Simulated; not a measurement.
# Cu4S, PBE: a self-consistent calculation at fixed positions

Program: an electronic-structure code (development build), plane waves with its own PAW datasets. The system is an isolated atom, molecule or cluster in a periodic box.

## Input

Lengths are in Å, energies in eV and positions fractional. Keys for the starting density, mixing and convergence are left out.

```yaml
crystal:
  lattice:
    - [12.448468, 0.0, 0.0]
    - [0.0, 11.13489, 0.0]
    - [0.0, 0.0, 11.542251]
  atoms:
    - { symbol: Cu, position: [0.552446109, 0.613808182, 0.372561921], spin: 1 }
    - { symbol: Cu, position: [0.477197399, 0.386191818, 0.627438079], spin: 1 }
    - { symbol: Cu, position: [0.65455964, 0.446298893, 0.500478933], spin: 1 }
    - { symbol: S, position: [0.520442588, 0.579917651, 0.569497101] }
    - { symbol: Cu, position: [0.34544036, 0.580264037, 0.497239404], spin: 1 }
kpoints:
  mp_grid: { grid: [1, 1, 1], shift: [0.0, 0.0, 0.0] }
magnetization:
  spin_polarized: true
scf:
  occupations: { method: gaussian, width: 0.115 }
hamiltonian:
  pseudopotentials: { kind: paw }
  xc: pbe
basis:
  ecutwfc: 420
```

## Result

- Free energy: -27394.7035 eV per cell, -5478.9407 eV per atom (its zero depends on the PAW datasets)
- Energy extrapolated to zero smearing: -27394.7033 eV per cell
- Valence electrons: 82
- k-points at the start of the run: 1
- Spin: collinear, with every site's spin moment under 0.01 μB

Electrons near each atom are the smooth valence density's integral over a sphere (radii in Å: Cu 1.40, S 1.32). The spheres may overlap, only waves up to 11 Å⁻¹ are summed, and the values aren't ionic charges.

| Atom | Electrons |
|---|---|
| Cu 1 | 18.10 |
| Cu 2 | 18.10 |
| Cu 3 | 18.11 |
| S 4 | 5.25 |
| Cu 5 | 18.08 |

Long-wave Fourier components of the smooth valence density, as its integral over the cell times exp(-iG·r), in electrons:

| h k l | d, Å | Re | Im |
|---|---|---|---|
| 1 0 0 | 12.448 | -62.8 | 4.16 |
| 0 0 1 | 11.542 | -68.2 | 2.21 |
| 0 1 0 | 11.135 | -66.7 | 5.62 |
| 1 0 1 | 8.464 | 55.6 | -5.72 |
| 1 0 -1 | 8.464 | 44.7 | -0.22 |
| 1 1 0 | 8.299 | 56.4 | -7.84 |
| 1 -1 0 | 8.299 | 43.7 | -0.47 |
| 0 1 1 | 8.014 | 72.4 | -6.95 |
| 0 1 -1 | 8.014 | 40.3 | -3.34 |
| 1 1 1 | 6.738 | -67.6 | 10.2 |
| 1 1 -1 | 6.738 | -29.2 | 3.19 |
| 1 -1 1 | 6.738 | -21.5 | 0.74 |
| 1 -1 -1 | 6.738 | -43.9 | -1.10 |
| 2 0 0 | 6.224 | 23.0 | -7.12 |

This state isn't known to be the ground state.
